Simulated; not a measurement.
# Eu2Nb2O6, PBE: a self-consistent calculation at fixed positions

Program: an electronic-structure code (development build), plane waves with its own PAW datasets. The cell is strained, with displaced atoms. It was generated, and needn't be a real material.

## Input

Lengths are in Å, energies in eV and positions fractional. Keys for the starting density, mixing and convergence are left out.

```yaml
crystal:
  lattice:
    - [-2.864569, 4.156121, 2.801766]
    - [5.908855, 0.047082, 0.11283]
    - [2.931128, 4.218559, -2.823412]
  atoms:
    - { symbol: Eu, position: [0.254321, 0.022549, 0.246536] }
    - { symbol: Eu, position: [0.767263, 0.012148, 0.754871] }
    - { symbol: Nb, position: [0.471869, 0.465976, 0.499385] }
    - { symbol: Nb, position: [0.010714, 0.492943, 0.040514] }
    - { symbol: O, position: [0.728479, 0.447658, 0.784102] }
    - { symbol: O, position: [0.315725, 0.520938, 0.218832] }
    - { symbol: O, position: [0.209575, 0.48657, 0.733587] }
    - { symbol: O, position: [0.80917, 0.024464, 0.268814] }
    - { symbol: O, position: [0.778083, 0.503549, 0.268657] }
    - { symbol: O, position: [0.240394, 0.014564, 0.719822] }
kpoints:
  mp_grid: { grid: [4, 4, 4], shift: [0.5, 0.5, 0.5] }
magnetization:
  spin_polarized: false
scf:
  occupations: { method: fermi_dirac }
  lower_state_search: "off"
hamiltonian:
  pseudopotentials: { kind: paw }
  xc: pbe
basis:
  ecutwfc: 420
```

## Result

- Free energy: -30039.6990 eV per cell, -3003.9699 eV per atom (its zero depends on the PAW datasets)
- Energy extrapolated to zero smearing: -30038.8473 eV per cell
- Valence electrons: 96
- k-points at the start of the run: 32
- Spin: not polarised

Electrons near each atom are the smooth valence density's integral over a sphere (radii in Å: Eu 1.40, Nb 1.40, O 0.95). The spheres may overlap, only waves up to 11 Å⁻¹ are summed, and the values aren't ionic charges.

| Atom | Electrons |
|---|---|
| Eu 1 | 14.69 |
| Eu 2 | 14.69 |
| Nb 3 | 12.01 |
| Nb 4 | 11.82 |
| O 5 | 5.59 |
| O 6 | 5.80 |
| O 7 | 5.67 |
| O 8 | 5.67 |
| O 9 | 5.77 |
| O 10 | 5.73 |

Long-wave Fourier components of the smooth valence density, as its integral over the cell times exp(-iG·r), in electrons:

| h k l | d, Å | Re | Im |
|---|---|---|---|
| 0 1 1 | 4.863 | -0.15 | 4.22 |
| 1 -1 0 | 4.790 | 2.67 | 0.59 |
| 0 0 1 | 4.744 | -0.27 | -2.41 |
| 1 0 0 | 4.719 | 2.92 | -2.18 |
| 0 1 0 | 4.196 | -3.57 | -7.65 |
| 1 0 1 | 4.187 | 2.12 | 1.22 |
| 1 -1 -1 | 4.036 | -3.20 | 3.34 |
| 1 1 1 | 2.975 | -23.2 | -0.22 |
| 1 -1 1 | 2.953 | -23.5 | -0.27 |
| 1 -2 -1 | 2.953 | 22.4 | -1.29 |
| 0 1 2 | 2.928 | -22.2 | 5.03 |
| 2 -1 0 | 2.884 | -23.3 | -0.41 |
| 1 0 -1 | 2.867 | 21.6 | 1.42 |
| 0 2 1 | 2.550 | -5.58 | -3.28 |

This state isn't known to be the ground state.
